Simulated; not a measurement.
# O12Mn2Nb2, PBE +U: a self-consistent calculation at fixed positions

Program: an electronic-structure code (development build), plane waves with its own PAW datasets. The cell is a known structure type with other elements put in, at an estimated volume. It was generated, and needn't be a real material.

## Input

Lengths are in Å, energies in eV and positions fractional. Keys for the starting density, mixing and convergence are left out.

```yaml
crystal:
  lattice:
    - [2.5559155, 4.42698142, 0.0]
    - [-5.111831, 5.90264223, 4.42388758]
    - [2.5559155, 1.47566081, 4.42388758]
  atoms:
    - { symbol: O, position: [0.16995, 0.08435, 0.17545], spin: 0.0 }
    - { symbol: O, position: [0.66995, 0.58435, 0.67545], spin: 0.0 }
    - { symbol: O, position: [0.1586, 0.6727, 0.5871], spin: 0.0 }
    - { symbol: O, position: [0.6586, 0.1727, 0.0871], spin: 0.0 }
    - { symbol: O, position: [0.28175, 0.37285, 0.88695], spin: 0.0 }
    - { symbol: O, position: [0.78175, 0.87285, 0.38695], spin: 0.0 }
    - { symbol: O, position: [0.33005, 0.41565, 0.32455], spin: 0.0 }
    - { symbol: O, position: [0.83005, 0.91565, 0.82455], spin: 0.0 }
    - { symbol: O, position: [0.3414, 0.8273, 0.9129], spin: 0.0 }
    - { symbol: O, position: [0.8414, 0.3273, 0.4129], spin: 0.0 }
    - { symbol: O, position: [0.21825, 0.12715, 0.61305], spin: 0.0 }
    - { symbol: O, position: [0.71825, 0.62715, 0.11305], spin: 0.0 }
    - { symbol: Mn, position: [0.0, 0.0, 0.0], spin: 4.5 }
    - { symbol: Mn, position: [0.5, 0.5, 0.5], spin: 4.5 }
    - { symbol: Nb, position: [0.25, 0.25, 0.25], spin: 1.0 }
    - { symbol: Nb, position: [0.75, 0.75, 0.75], spin: 1.0 }
kpoints:
  mp_grid: { grid: [4, 2, 4], shift: [0.5, 0.5, 0.0] }
magnetization:
  spin_polarized: true
scf:
  occupations: { method: gaussian, width: 0.0144 }
hamiltonian:
  pseudopotentials: { kind: paw }
  xc: pbe
  hubbard:
    projectors: all-electron-ortho-atomic
    sites: [{ species: Mn, l: d, u: 7.17, j: 0.41 }]
basis:
  ecutwfc: 420
```

## Result

- Free energy: -23691.3622 eV per cell, -1480.7101 eV per atom (its zero depends on the PAW datasets)
- Energy extrapolated to zero smearing: -23691.3618 eV per cell
- Valence electrons: 128
- k-points at the start of the run: 16
- Spin: collinear
- Total spin moment of the cell: about 0.0 μB

Electrons near each atom are the smooth valence density's integral over a sphere (radii in Å: O 0.95, Mn 1.40, Nb 1.40). The spheres may overlap, only waves up to 11 Å⁻¹ are summed, and the values aren't ionic charges. The spin moments are the program's own, from other spheres that don't overlap.

| Atom | Electrons | Spin moment, μB |
|---|---|---|
| O 1 | 5.63 | -0.56 |
| O 2 | 5.63 | -0.56 |
| O 3 | 5.63 | -0.56 |
| O 4 | 5.63 | -0.56 |
| O 5 | 5.63 | -0.56 |
| O 6 | 5.63 | -0.56 |
| O 7 | 5.63 | -0.56 |
| O 8 | 5.63 | -0.56 |
| O 9 | 5.63 | -0.56 |
| O 10 | 5.63 | -0.56 |
| O 11 | 5.63 | -0.56 |
| O 12 | 5.63 | -0.56 |
| Mn 13 | 15.11 | 3.22 |
| Mn 14 | 15.11 | 3.22 |
| Nb 15 | 13.41 | 0.05 |
| Nb 16 | 13.41 | 0.05 |

Long-wave Fourier components of the smooth valence density, as its integral over the cell times exp(-iG·r), in electrons:

| h k l | d, Å | Re | Im |
|---|---|---|---|
| 0 1 1 | 4.424 | 2.03 | 0.00 |
| 1 1 0 | 4.199 | 3.91 | 0.00 |
| 0 2 0 | 4.199 | 3.90 | 0.00 |
| 1 0 1 | 4.199 | 3.91 | 0.00 |
| 1 2 1 | 3.683 | 52.2 | 0.00 |
| 0 1 -1 | 3.683 | 52.2 | 0.00 |
| 1 -1 0 | 3.683 | 52.2 | 0.00 |
| 1 0 -1 | 2.655 | 19.2 | 0.00 |
| 0 3 1 | 2.655 | 19.2 | 0.00 |
| 1 1 2 | 2.655 | 19.2 | 0.00 |
| 1 3 0 | 2.556 | 9.83 | 0.00 |
| 2 1 1 | 2.556 | 9.86 | 0.00 |
| 1 -2 1 | 2.556 | 9.84 | 0.00 |
| 1 3 2 | 2.276 | 7.60 | 0.00 |

This state isn't known to be the ground state.
